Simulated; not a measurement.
# O4BrBi2Dy, r2SCAN: a self-consistent calculation at fixed positions

Program: an electronic-structure code (development build), plane waves with its own PAW datasets. The cell is a known structure type with other elements put in, at an estimated volume. It was generated, and needn't be a real material.

## Input

Lengths are in Å, energies in eV and positions fractional. Keys for the starting density, mixing and convergence are left out.

```yaml
crystal:
  lattice:
    - [3.944232, 0.0, 0.0]
    - [0.0, 3.944232, 0.0]
    - [0.0, 0.0, 9.097903]
  atoms:
    - { symbol: O, position: [0.5, 0.0, 0.842] }
    - { symbol: O, position: [0.0, 0.5, 0.842] }
    - { symbol: O, position: [0.5, 0.0, 0.158] }
    - { symbol: O, position: [0.0, 0.5, 0.158] }
    - { symbol: Br, position: [0.0, 0.0, 0.5] }
    - { symbol: Bi, position: [0.5, 0.5, 0.7187] }
    - { symbol: Bi, position: [0.5, 0.5, 0.2813] }
    - { symbol: Dy, position: [0.0, 0.0, 0.0] }
kpoints:
  mp_grid: { grid: [5, 5, 2], shift: [0.0, 0.0, 0.5] }
magnetization:
  spin_polarized: false
scf:
  occupations: { method: fermi_dirac, width: 0.0375 }
  lower_state_search: standard
hamiltonian:
  pseudopotentials: { kind: paw }
  xc: r2scan
basis:
  ecutwfc: 500
```

## Result

- Free energy: -40508.7414 eV per cell, -5063.5927 eV per atom (its zero depends on the PAW datasets)
- Energy extrapolated to zero smearing: -40508.7018 eV per cell
- Valence electrons: 81
- k-points at the start of the run: 25 (the crystal's symmetry wasn't imposed)
- Spin: not polarised

Electrons near each atom are the smooth valence density's integral over a sphere (radii in Å: O 0.95, Br 1.40, Bi 1.40, Dy 1.40). The spheres may overlap, only waves up to 11 Å⁻¹ are summed, and the values aren't ionic charges.

| Atom | Electrons |
|---|---|
| O 1 | 5.68 |
| O 2 | 5.69 |
| O 3 | 5.68 |
| O 4 | 5.69 |
| Br 5 | 6.11 |
| Bi 6 | 12.65 |
| Bi 7 | 12.65 |
| Dy 8 | 17.70 |

Long-wave Fourier components of the smooth valence density, as its integral over the cell times exp(-iG·r), in electrons:

| h k l | d, Å | Re | Im |
|---|---|---|---|
| 0 0 1 | 9.098 | 19.8 | 0.00 |
| 0 0 2 | 4.549 | -8.11 | 0.00 |
| 0 1 0 | 3.944 | -0.62 | 0.00 |
| 1 0 0 | 3.944 | -0.60 | 0.00 |
| 0 1 1 | 3.619 | 14.0 | 0.00 |
| 0 1 -1 | 3.619 | 14.0 | 0.00 |
| 1 0 1 | 3.619 | 14.0 | 0.00 |
| 1 0 -1 | 3.619 | 14.0 | 0.00 |
| 0 0 3 | 3.033 | 0.55 | 0.00 |
| 0 1 2 | 2.980 | 29.7 | 0.00 |
| 0 1 -2 | 2.980 | 29.7 | 0.00 |
| 1 0 2 | 2.980 | 29.7 | 0.00 |
| 1 0 -2 | 2.980 | 29.7 | 0.00 |
| 1 1 0 | 2.789 | 11.6 | 0.00 |

This state isn't known to be the ground state.
